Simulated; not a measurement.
# AsS4La2, a composed functional: a self-consistent calculation at fixed positions

Program: an electronic-structure code (development build), plane waves with its own PAW datasets. The cell is a known structure type with other elements put in, at an estimated volume. It was generated, and needn't be a real material.

## Input

Lengths are in Å, energies in eV and positions fractional. Keys for the starting density, mixing and convergence are left out.

```yaml
crystal:
  lattice:
    - [0.0, 3.636933, 0.0]
    - [4.100489, -1.818466, 5.729107]
    - [3.163943, 0.0, -5.729107]
  atoms:
    - { symbol: As, position: [0.0, 0.0, 0.0] }
    - { symbol: S, position: [0.3622, 0.7244, 0.0228] }
    - { symbol: S, position: [0.6378, 0.2756, 0.9772] }
    - { symbol: S, position: [0.1045, 0.209, 0.4411] }
    - { symbol: S, position: [0.8955, 0.791, 0.5589] }
    - { symbol: La, position: [0.2569, 0.5138, 0.3095] }
    - { symbol: La, position: [0.7431, 0.4862, 0.6905] }
kpoints:
  mp_grid: { grid: [5, 3, 3], shift: [0.0, 0.0, 0.0] }
magnetization:
  spin_polarized: false
scf:
  occupations: { method: tetrahedron }
  lower_state_search: "off"
hamiltonian:
  pseudopotentials: { kind: paw }
  xc: { exchange: { pbe: 0.46, rpw86: 0.54 }, correlation: pbe }
basis:
  ecutwfc: 420
```

## Result

- Free energy: -21079.7039 eV per cell, -3011.3863 eV per atom (its zero depends on the PAW datasets)
- Valence electrons: 61
- k-points at the start of the run: 23
- Spin: not polarised

Electrons near each atom are the smooth valence density's integral over a sphere (radii in Å: As 1.40, S 1.32, La 1.40). The spheres may overlap, only waves up to 11 Å⁻¹ are summed, and the values aren't ionic charges.

| Atom | Electrons |
|---|---|
| As 1 | 13.68 |
| S 2 | 5.39 |
| S 3 | 5.39 |
| S 4 | 5.53 |
| S 5 | 5.53 |
| La 6 | 8.54 |
| La 7 | 8.54 |

Long-wave Fourier components of the smooth valence density, as its integral over the cell times exp(-iG·r), in electrons:

| h k l | d, Å | Re | Im |
|---|---|---|---|
| 0 1 0 | 6.359 | -2.53 | 0.00 |
| 0 0 1 | 5.907 | 7.61 | 0.00 |
| 0 1 -1 | 5.729 | 15.8 | 0.00 |
| 0 1 1 | 3.620 | 11.5 | 0.00 |
| 0 2 -1 | 3.498 | 9.38 | 0.00 |
| 1 0 0 | 3.497 | 11.4 | 0.00 |
| 1 -1 0 | 3.497 | 11.4 | 0.00 |
| 0 1 -2 | 3.270 | 12.3 | 0.00 |
| 0 2 0 | 3.180 | 8.28 | 0.00 |
| 1 0 -1 | 3.179 | 12.5 | 0.00 |
| 1 -1 1 | 3.179 | 12.5 | 0.00 |
| 0 0 2 | 2.954 | 12.9 | 0.00 |
| 0 2 -2 | 2.865 | -5.42 | 0.00 |
| 1 0 1 | 2.864 | -5.52 | 0.00 |

This state isn't known to be the ground state.
